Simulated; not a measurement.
# Bi2Cl4Ag2S2, Hartree-Fock: a self-consistent calculation at fixed positions

Program: an electronic-structure code (development build), plane waves with its own PAW datasets. The cell is a known structure type with other elements put in, at an estimated volume. It was generated, and needn't be a real material.

## Input

Lengths are in Å, energies in eV and positions fractional. Keys for the starting density, mixing and convergence are left out.

```yaml
crystal:
  lattice:
    - [4.056665, 0.0, 0.0]
    - [2.028333, -6.534206, 0.0]
    - [0.0, 0.0, -8.786886]
  atoms:
    - { symbol: Bi, position: [0.2997, 0.4006, 0.75] }
    - { symbol: Bi, position: [0.7003, 0.5994, 0.25] }
    - { symbol: Cl, position: [0.35239, 0.29522, 0.43825] }
    - { symbol: Cl, position: [0.64761, 0.70478, 0.93825] }
    - { symbol: Cl, position: [0.64761, 0.70478, 0.56175] }
    - { symbol: Cl, position: [0.35239, 0.29522, 0.06175] }
    - { symbol: Ag, position: [0.0, 0.0, 0.5] }
    - { symbol: Ag, position: [0.0, 0.0, 0.0] }
    - { symbol: S, position: [0.93727, 0.12546, 0.75] }
    - { symbol: S, position: [0.06273, 0.87454, 0.25] }
kpoints:
  mp_grid: { grid: [3, 2, 1], shift: [0, 0, 0] }
magnetization:
  spin_polarized: false
scf:
  occupations: { method: fermi_dirac }
hamiltonian:
  pseudopotentials: { kind: paw }
  xc: hf
basis:
  ecutwfc: 420
```

## Result

The hybrid ran on the mesh above. Its free energy and density were then corrected to a 5×3×2 mesh, by adding the change that a PBE run showed between the two meshes.

- Free energy: -45628.2204 eV per cell, -4562.8220 eV per atom (its zero depends on the PAW datasets)
- Valence electrons: 108
- k-points at the start of the run: 4
- Spin: not polarised

Electrons near each atom are the smooth valence density's integral over a sphere (radii in Å: Bi 1.40, Cl 1.28, Ag 1.40, S 1.32). The spheres may overlap, only waves up to 11 Å⁻¹ are summed, and the values aren't ionic charges.

| Atom | Electrons |
|---|---|
| Bi 1 | 12.36 |
| Bi 2 | 12.36 |
| Cl 3 | 6.29 |
| Cl 4 | 6.29 |
| Cl 5 | 6.29 |
| Cl 6 | 6.29 |
| Ag 7 | 18.21 |
| Ag 8 | 18.21 |
| S 9 | 5.51 |
| S 10 | 5.51 |

Long-wave Fourier components of the smooth valence density, as its integral over the cell times exp(-iG·r), in electrons:

| h k l | d, Å | Re | Im |
|---|---|---|---|
| 0 1 0 | 6.534 | 14.5 | 0.00 |
| 0 1 1 | 5.243 | 11.7 | 0.00 |
| 0 1 -1 | 5.243 | -11.7 | 0.00 |
| 0 0 2 | 4.393 | 16.7 | 0.00 |
| 1 0 0 | 3.874 | 19.2 | 0.00 |
| 1 1 0 | 3.874 | 19.2 | 0.00 |
| 0 1 2 | 3.646 | 35.1 | 0.00 |
| 0 1 -2 | 3.646 | 35.1 | 0.00 |
| 1 0 1 | 3.545 | 9.28 | 0.00 |
| 1 0 -1 | 3.545 | -9.28 | 0.00 |
| 1 1 1 | 3.545 | -9.28 | 0.00 |
| 1 1 -1 | 3.545 | 9.28 | 0.00 |
| 0 2 0 | 3.267 | 18.8 | 0.00 |
| 0 2 1 | 3.062 | -6.57 | 0.00 |

This state isn't known to be the ground state.
